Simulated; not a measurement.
# SbS2, r2SCAN: a self-consistent calculation at fixed positions

Program: an electronic-structure code (development build), plane waves with its own PAW datasets. The cell is a known structure type with other elements put in, at an estimated volume. It was generated, and needn't be a real material.

## Input

Lengths are in Å, energies in eV and positions fractional. Keys for the starting density, mixing and convergence are left out.

```yaml
crystal:
  lattice:
    - [0.0, 3.355799, 3.355799]
    - [3.355799, 0.0, 3.355799]
    - [3.355799, 3.355799, 0.0]
  atoms:
    - { symbol: Sb, position: [0.0, 0.0, 0.0] }
    - { symbol: S, position: [0.25, 0.25, 0.25] }
    - { symbol: S, position: [0.75, 0.75, 0.75] }
kpoints:
  mp_grid: { grid: [5, 5, 5], shift: [0.0, 0.0, 0.0] }
magnetization:
  spin_polarized: false
scf:
  occupations: { method: fermi_dirac }
  lower_state_search: "off"
hamiltonian:
  pseudopotentials: { kind: paw }
  xc: r2scan
basis:
  ecutwfc: 500
```

## Result

- Free energy: -8309.9487 eV per cell, -2769.9829 eV per atom (its zero depends on the PAW datasets)
- Energy extrapolated to zero smearing: -8309.8977 eV per cell
- Valence electrons: 27
- k-points at the start of the run: 10
- Spin: not polarised

Electrons near each atom are the smooth valence density's integral over a sphere (radii in Å: Sb 1.40, S 1.32). The spheres may overlap, only waves up to 11 Å⁻¹ are summed, and the values aren't ionic charges.

| Atom | Electrons |
|---|---|
| Sb 1 | 12.69 |
| S 2 | 5.10 |
| S 3 | 5.10 |

Long-wave Fourier components of the smooth valence density, as its integral over the cell times exp(-iG·r), in electrons:

| h k l | d, Å | Re | Im |
|---|---|---|---|
| 0 0 1 | 3.875 | 10.4 | 0.00 |
| 0 1 0 | 3.875 | 10.4 | 0.00 |
| 1 0 0 | 3.875 | 10.4 | 0.00 |
| 1 1 1 | 3.875 | 10.4 | 0.00 |
| 0 1 1 | 3.356 | 3.34 | 0.00 |
| 1 0 1 | 3.356 | 3.34 | 0.00 |
| 1 1 0 | 3.356 | 3.34 | 0.00 |
| 0 1 -1 | 2.373 | 10.1 | 0.00 |
| 1 0 -1 | 2.373 | 10.1 | 0.00 |
| 1 1 2 | 2.373 | 10.1 | 0.00 |
| 1 -1 0 | 2.373 | 10.1 | 0.00 |
| 1 2 1 | 2.373 | 10.1 | 0.00 |
| 2 1 1 | 2.373 | 10.1 | 0.00 |
| 0 1 2 | 2.024 | 5.92 | 0.00 |

This state isn't known to be the ground state.
